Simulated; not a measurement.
# K2Se4Zn, PBEsol: a self-consistent calculation at fixed positions

Program: an electronic-structure code (development build), plane waves with its own PAW datasets. The cell is a known structure type with other elements put in, at an estimated volume. It was generated, and needn't be a real material.

## Input

Lengths are in Å, energies in eV and positions fractional. Keys for the starting density, mixing and convergence are left out.

```yaml
crystal:
  lattice:
    - [0.0, 4.577508, 0.0]
    - [4.577508, 0.0, 0.0]
    - [2.288754, 2.288754, -7.393612]
  atoms:
    - { symbol: K, position: [0.3538, 0.3538, 0.2924] }
    - { symbol: K, position: [0.6462, 0.6462, 0.7076] }
    - { symbol: Se, position: [0.0, 0.5, 0.0] }
    - { symbol: Se, position: [0.5, 0.0, 0.0] }
    - { symbol: Zn, position: [0.0, 0.0, 0.0] }
    - { symbol: Se, position: [0.1546, 0.1546, 0.6908] }
    - { symbol: Se, position: [0.8454, 0.8454, 0.3092] }
kpoints:
  mp_grid: { grid: [4, 4, 3], shift: [0.0, 0.0, 0.5] }
magnetization:
  spin_polarized: false
scf:
  occupations: { method: fermi_dirac }
  lower_state_search: "off"
hamiltonian:
  pseudopotentials: { kind: paw }
  xc: pbesol
basis:
  ecutwfc: 420
```

## Result

- Free energy: -28010.4359 eV per cell, -4001.4908 eV per atom (its zero depends on the PAW datasets)
- Energy extrapolated to zero smearing: -28010.3178 eV per cell
- Valence electrons: 94
- k-points at the start of the run: 17
- Spin: not polarised

Electrons near each atom are the smooth valence density's integral over a sphere (radii in Å: K 1.40, Se 1.40, Zn 1.40). The spheres may overlap, only waves up to 11 Å⁻¹ are summed, and the values aren't ionic charges.

| Atom | Electrons |
|---|---|
| K 1 | 7.95 |
| K 2 | 7.95 |
| Se 3 | 15.10 |
| Se 4 | 15.10 |
| Zn 5 | 12.30 |
| Se 6 | 14.98 |
| Se 7 | 14.98 |

Long-wave Fourier components of the smooth valence density, as its integral over the cell times exp(-iG·r), in electrons:

| h k l | d, Å | Re | Im |
|---|---|---|---|
| 0 0 1 | 7.394 | 25.8 | 0.00 |
| 0 1 0 | 4.373 | 16.7 | 0.00 |
| 0 1 1 | 4.373 | 16.7 | 0.00 |
| 1 0 0 | 4.373 | 16.7 | 0.00 |
| 1 0 1 | 4.373 | 16.7 | 0.00 |
| 0 0 2 | 3.697 | 5.33 | 0.00 |
| 0 1 2 | 3.354 | -3.63 | 0.00 |
| 0 1 -1 | 3.354 | -3.62 | 0.00 |
| 1 0 2 | 3.354 | -3.63 | 0.00 |
| 1 0 -1 | 3.354 | -3.62 | 0.00 |
| 1 1 1 | 3.237 | 19.5 | 0.00 |
| 1 -1 0 | 3.237 | 19.5 | 0.00 |
| 1 1 0 | 2.965 | -23.6 | 0.00 |
| 1 1 2 | 2.965 | -23.6 | 0.00 |

This state isn't known to be the ground state.
